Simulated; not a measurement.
# FeO3Ba, r2SCAN +U: a self-consistent calculation at fixed positions

Program: an electronic-structure code (development build), plane waves with its own PAW datasets. The cell is strained, with displaced atoms. It was generated, and needn't be a real material.

## Input

Lengths are in Å, energies in eV and positions fractional. Keys for the starting density, mixing and convergence are left out.

```yaml
crystal:
  lattice:
    - [4.036266, 0.034677, 0.026141]
    - [0.034677, 4.166466, 0.130473]
    - [0.026141, 0.130473, 4.094809]
  atoms:
    - { symbol: Fe, position: [0.472427, 0.499511, 0.492308] }
    - { symbol: O, position: [0.491067, 0.534295, 0.008261] }
    - { symbol: O, position: [0.004647, 0.513629, 0.516902] }
    - { symbol: O, position: [0.504815, 0.989388, 0.503124] }
    - { symbol: Ba, position: [0.006504, 0.003418, 0.989366] }
kpoints:
  mp_grid: { grid: [5, 4, 5], shift: [0.0, 0.5, 0.5] }
magnetization:
  spin_polarized: true
scf:
  occupations: { method: fermi_dirac }
hamiltonian:
  pseudopotentials: { kind: paw }
  xc: r2scan
  hubbard:
    projectors: all-electron-ortho-atomic
    sites: [{ species: Fe, l: d, u: 2.06, j: 0.41 }]
basis:
  ecutwfc: 500
```

## Result

- Free energy: -12157.8690 eV per cell, -2431.5738 eV per atom (its zero depends on the PAW datasets)
- Energy extrapolated to zero smearing: -12157.8418 eV per cell
- Valence electrons: 44
- k-points at the start of the run: 50
- Spin: collinear
- Total spin moment of the cell: about 4.2 μB

Electrons near each atom are the smooth valence density's integral over a sphere (radii in Å: Fe 1.40, O 0.95, Ba 1.40). The spheres may overlap, only waves up to 11 Å⁻¹ are summed, and the values aren't ionic charges. The spin moments are the program's own, from other spheres that don't overlap.

| Atom | Electrons | Spin moment, μB |
|---|---|---|
| Fe 1 | 15.62 | 3.52 |
| O 2 | 5.62 | 0.07 |
| O 3 | 5.64 | 0.12 |
| O 4 | 5.60 | 0.07 |
| Ba 5 | 7.38 | 0.00 |

Eigenvalues of the Hubbard occupation matrices (spin up; spin down):

- Fe 1 3d: 0.90 0.92 0.99 1.00 1.00; 0.15 0.17 0.18 0.26 0.28

Long-wave Fourier components of the smooth valence density, as its integral over the cell times exp(-iG·r), in electrons:

| h k l | d, Å | Re | Im |
|---|---|---|---|
| 0 1 0 | 4.160 | -12.5 | 1.78 |
| 0 0 1 | 4.088 | -12.6 | 0.11 |
| 1 0 0 | 4.036 | -12.4 | -2.71 |
| 0 1 1 | 3.012 | 10.1 | 0.86 |
| 1 1 0 | 2.920 | 9.53 | 1.38 |
| 1 0 1 | 2.890 | 9.41 | 2.88 |
| 1 -1 0 | 2.873 | 9.28 | 3.16 |
| 1 0 -1 | 2.855 | 9.46 | 0.17 |
| 0 1 -1 | 2.828 | 9.47 | -0.35 |
| 1 1 1 | 2.438 | 3.86 | -3.78 |
| 1 -1 -1 | 2.390 | 3.39 | 0.16 |
| 1 1 -1 | 2.319 | 3.27 | -1.66 |
| 1 -1 1 | 2.313 | 3.31 | -1.80 |
| 0 2 0 | 2.080 | 18.9 | -1.42 |

This state isn't known to be the ground state.
